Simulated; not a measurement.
# Hg4Se4, a composed functional: a self-consistent calculation at fixed positions

Program: an electronic-structure code (development build), plane waves with its own PAW datasets. The cell is strained, with displaced atoms. It was generated, and needn't be a real material.

## Input

Lengths are in Å, energies in eV and positions fractional. Keys for the starting density, mixing and convergence are left out.

```yaml
crystal:
  lattice:
    - [-3.110855, 5.977443, 3.072357]
    - [2.755556, -3.220352, 6.252675]
    - [2.999441, 3.039259, -0.212489]
  atoms:
    - { symbol: Hg, position: [0.026844, 0.981067, 0.986733] }
    - { symbol: Hg, position: [0.001454, 0.498211, 0.518835] }
    - { symbol: Hg, position: [0.503418, 0.742475, 0.749611] }
    - { symbol: Hg, position: [0.477822, 0.25325, 0.234657] }
    - { symbol: Se, position: [0.11233, 0.173775, 0.447464] }
    - { symbol: Se, position: [0.115615, 0.688685, 0.975442] }
    - { symbol: Se, position: [0.606374, 0.944415, 0.246478] }
    - { symbol: Se, position: [0.627449, 0.454399, 0.663797] }
kpoints:
  mp_grid: { grid: [3, 3, 5], shift: [0.0, 0.0, 0.0] }
magnetization:
  spin_polarized: false
scf:
  occupations: { method: fermi_dirac }
  lower_state_search: "off"
hamiltonian:
  pseudopotentials: { kind: paw }
  xc:
    exchange: { pbe: { weight: 1.0, kappa: 0.903, mu: 0.2571 } }
    correlation: pbesol
basis:
  ecutwfc: 420
```

## Result

- Free energy: -77561.7310 eV per cell, -9695.2164 eV per atom (its zero depends on the PAW datasets)
- Energy extrapolated to zero smearing: -77561.7239 eV per cell
- Valence electrons: 144
- k-points at the start of the run: 23
- Spin: not polarised

Electrons near each atom are the smooth valence density's integral over a sphere (radii in Å: Hg 1.40, Se 1.40). The spheres may overlap, only waves up to 11 Å⁻¹ are summed, and the values aren't ionic charges.

| Atom | Electrons |
|---|---|
| Hg 1 | 18.69 |
| Hg 2 | 18.62 |
| Hg 3 | 18.67 |
| Hg 4 | 18.59 |
| Se 5 | 15.09 |
| Se 6 | 15.17 |
| Se 7 | 14.99 |
| Se 8 | 15.10 |

Long-wave Fourier components of the smooth valence density, as its integral over the cell times exp(-iG·r), in electrons:

| h k l | d, Å | Re | Im |
|---|---|---|---|
| 0 1 0 | 7.454 | -0.37 | 3.44 |
| 1 0 0 | 7.088 | 0.26 | -4.92 |
| 1 -1 0 | 5.526 | 2.73 | -5.72 |
| 1 1 0 | 4.819 | -1.15 | -3.80 |
| 0 0 1 | 4.125 | -4.31 | -0.92 |
| 1 0 1 | 4.027 | -0.48 | -4.09 |
| 1 -1 1 | 3.748 | -2.55 | -5.64 |
| 0 2 0 | 3.727 | 3.51 | -1.07 |
| 0 1 -1 | 3.689 | 52.0 | 48.8 |
| 2 0 0 | 3.544 | 60.7 | -48.9 |
| 0 1 1 | 3.534 | -1.97 | -1.17 |
| 1 -2 0 | 3.501 | 49.9 | 42.0 |
| 2 -1 0 | 3.384 | -4.56 | -7.25 |
| 1 1 1 | 3.369 | 58.1 | 48.0 |

This state isn't known to be the ground state.
